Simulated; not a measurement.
# Br2Cu2P2S2, PBEsol: a self-consistent calculation at fixed positions

Program: an electronic-structure code (development build), plane waves with its own PAW datasets. The cell is a known structure type with other elements put in, then strained and with its atoms displaced. It was generated, and needn't be a real material.

## Input

Lengths are in Å, energies in eV and positions fractional. Keys for the starting density, mixing and convergence are left out.

```yaml
crystal:
  lattice:
    - [4.297751, -0.013194, 0.129298]
    - [-0.013194, 4.290328, -0.077083]
    - [0.280617, -0.167294, 9.224573]
  atoms:
    - { symbol: Br, position: [0.263267, 0.171489, 0.654023] }
    - { symbol: Br, position: [0.692613, 0.694509, 0.312348] }
    - { symbol: Cu, position: [0.776978, 0.283257, 0.004718] }
    - { symbol: Cu, position: [0.237403, 0.7889, 0.03324] }
    - { symbol: P, position: [0.2947, 0.261198, 0.188307] }
    - { symbol: P, position: [0.693382, 0.72976, 0.831705] }
    - { symbol: S, position: [0.755502, 0.175392, 0.492851] }
    - { symbol: S, position: [0.284698, 0.748585, 0.4822] }
kpoints:
  mp_grid: { grid: [4, 4, 2], shift: [0.5, 0.5, 0.0] }
magnetization:
  spin_polarized: false
scf:
  occupations: { method: fermi_dirac }
  lower_state_search: "off"
hamiltonian:
  pseudopotentials: { kind: paw }
  xc: pbesol
basis:
  ecutwfc: 420
```

## Result

- Free energy: -21891.8471 eV per cell, -2736.4809 eV per atom (its zero depends on the PAW datasets)
- Energy extrapolated to zero smearing: -21891.7243 eV per cell
- Valence electrons: 74
- k-points at the start of the run: 16
- Spin: not polarised

Electrons near each atom are the smooth valence density's integral over a sphere (radii in Å: Br 1.40, Cu 1.40, P 1.39, S 1.32). The spheres may overlap, only waves up to 11 Å⁻¹ are summed, and the values aren't ionic charges.

| Atom | Electrons |
|---|---|
| Br 1 | 5.99 |
| Br 2 | 6.04 |
| Cu 3 | 18.14 |
| Cu 4 | 18.19 |
| P 5 | 4.05 |
| P 6 | 3.94 |
| S 7 | 5.04 |
| S 8 | 5.17 |

Long-wave Fourier components of the smooth valence density, as its integral over the cell times exp(-iG·r), in electrons:

| h k l | d, Å | Re | Im |
|---|---|---|---|
| 0 0 1 | 9.207 | 23.3 | -6.07 |
| 0 0 2 | 4.604 | 31.2 | -7.04 |
| 1 0 0 | 4.292 | -0.43 | -0.39 |
| 0 1 0 | 4.288 | 2.32 | 0.52 |
| 1 0 1 | 3.983 | 3.78 | 1.79 |
| 0 1 -1 | 3.942 | -6.64 | -1.89 |
| 0 1 1 | 3.835 | 2.81 | 1.91 |
| 1 0 -1 | 3.803 | 5.30 | 0.45 |
| 1 0 2 | 3.238 | -7.97 | -0.75 |
| 0 1 -2 | 3.196 | 4.70 | 1.56 |
| 0 1 2 | 3.083 | -0.70 | -4.96 |
| 0 0 3 | 3.069 | 23.5 | -8.69 |
| 1 0 -2 | 3.049 | 16.2 | 2.02 |
| 1 -1 0 | 3.040 | -24.7 | -4.85 |

This state isn't known to be the ground state.
